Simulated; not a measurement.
# CsZn4As3Ag, PBE: a self-consistent calculation at fixed positions

Program: an electronic-structure code (development build), plane waves with its own PAW datasets. The cell is a crystal's, with a point defect. It was generated, and needn't be a real material.

## Input

Lengths are in Å, energies in eV and positions fractional. Keys for the starting density, mixing and convergence are left out.

```yaml
crystal:
  lattice:
    - [4.494354, -0.081767, -0.104198]
    - [-0.081767, 4.594508, -0.028904]
    - [-0.263581, -0.073115, 11.047238]
  atoms:
    - { symbol: Cs, position: [0.956347, 0.969748, 0.505689] }
    - { symbol: Zn, position: [0.999918, 0.530265, 0.159556] }
    - { symbol: Zn, position: [0.492734, 0.037326, 0.174528] }
    - { symbol: Zn, position: [0.954121, 0.515341, 0.845379] }
    - { symbol: Zn, position: [0.55926, 0.004579, 0.848194] }
    - { symbol: As, position: [0.517643, 0.4684, 0.27583] }
    - { symbol: As, position: [0.499202, 0.528227, 0.716136] }
    - { symbol: As, position: [0.021487, 0.989452, 0.011742] }
    - { symbol: Ag, position: [0.637235, 0.439889, 0.990371] }
kpoints:
  mp_grid: { grid: [4, 4, 2], shift: [0.0, 0.0, 0.0] }
magnetization:
  spin_polarized: false
scf:
  occupations: { method: fermi_dirac }
  lower_state_search: "off"
hamiltonian:
  pseudopotentials: { kind: paw }
  xc: pbe
basis:
  ecutwfc: 420
```

## Result

- Free energy: -41105.5876 eV per cell, -4567.2875 eV per atom (its zero depends on the PAW datasets)
- Energy extrapolated to zero smearing: -41105.5559 eV per cell
- Valence electrons: 121
- k-points at the start of the run: 20
- Spin: not polarised

Electrons near each atom are the smooth valence density's integral over a sphere (radii in Å: Cs 1.40, Zn 1.40, As 1.40, Ag 1.40). The spheres may overlap, only waves up to 11 Å⁻¹ are summed, and the values aren't ionic charges.

| Atom | Electrons |
|---|---|
| Cs 1 | 6.68 |
| Zn 2 | 11.23 |
| Zn 3 | 11.24 |
| Zn 4 | 11.37 |
| Zn 5 | 11.12 |
| As 6 | 14.09 |
| As 7 | 13.95 |
| As 8 | 13.97 |
| Ag 9 | 18.29 |

Long-wave Fourier components of the smooth valence density, as its integral over the cell times exp(-iG·r), in electrons:

| h k l | d, Å | Re | Im |
|---|---|---|---|
| 0 0 1 | 11.037 | 44.1 | -0.86 |
| 0 0 2 | 5.519 | -6.80 | 0.06 |
| 0 1 0 | 4.592 | -21.6 | -3.99 |
| 1 0 0 | 4.488 | -17.3 | 19.0 |
| 0 1 -1 | 4.261 | 1.91 | -3.59 |
| 1 0 -1 | 4.228 | 7.71 | 12.3 |
| 0 1 1 | 4.218 | -8.29 | -7.39 |
| 1 0 1 | 4.091 | -2.31 | 11.2 |
| 0 0 3 | 3.679 | -3.19 | 6.25 |
| 1 0 -2 | 3.566 | 35.3 | 10.0 |
| 0 1 -2 | 3.555 | 19.6 | -1.71 |
| 0 1 2 | 3.505 | 22.5 | -4.43 |
| 1 0 2 | 3.404 | 19.1 | 4.41 |
| 1 -1 0 | 3.270 | 5.32 | -20.3 |

This state isn't known to be the ground state.
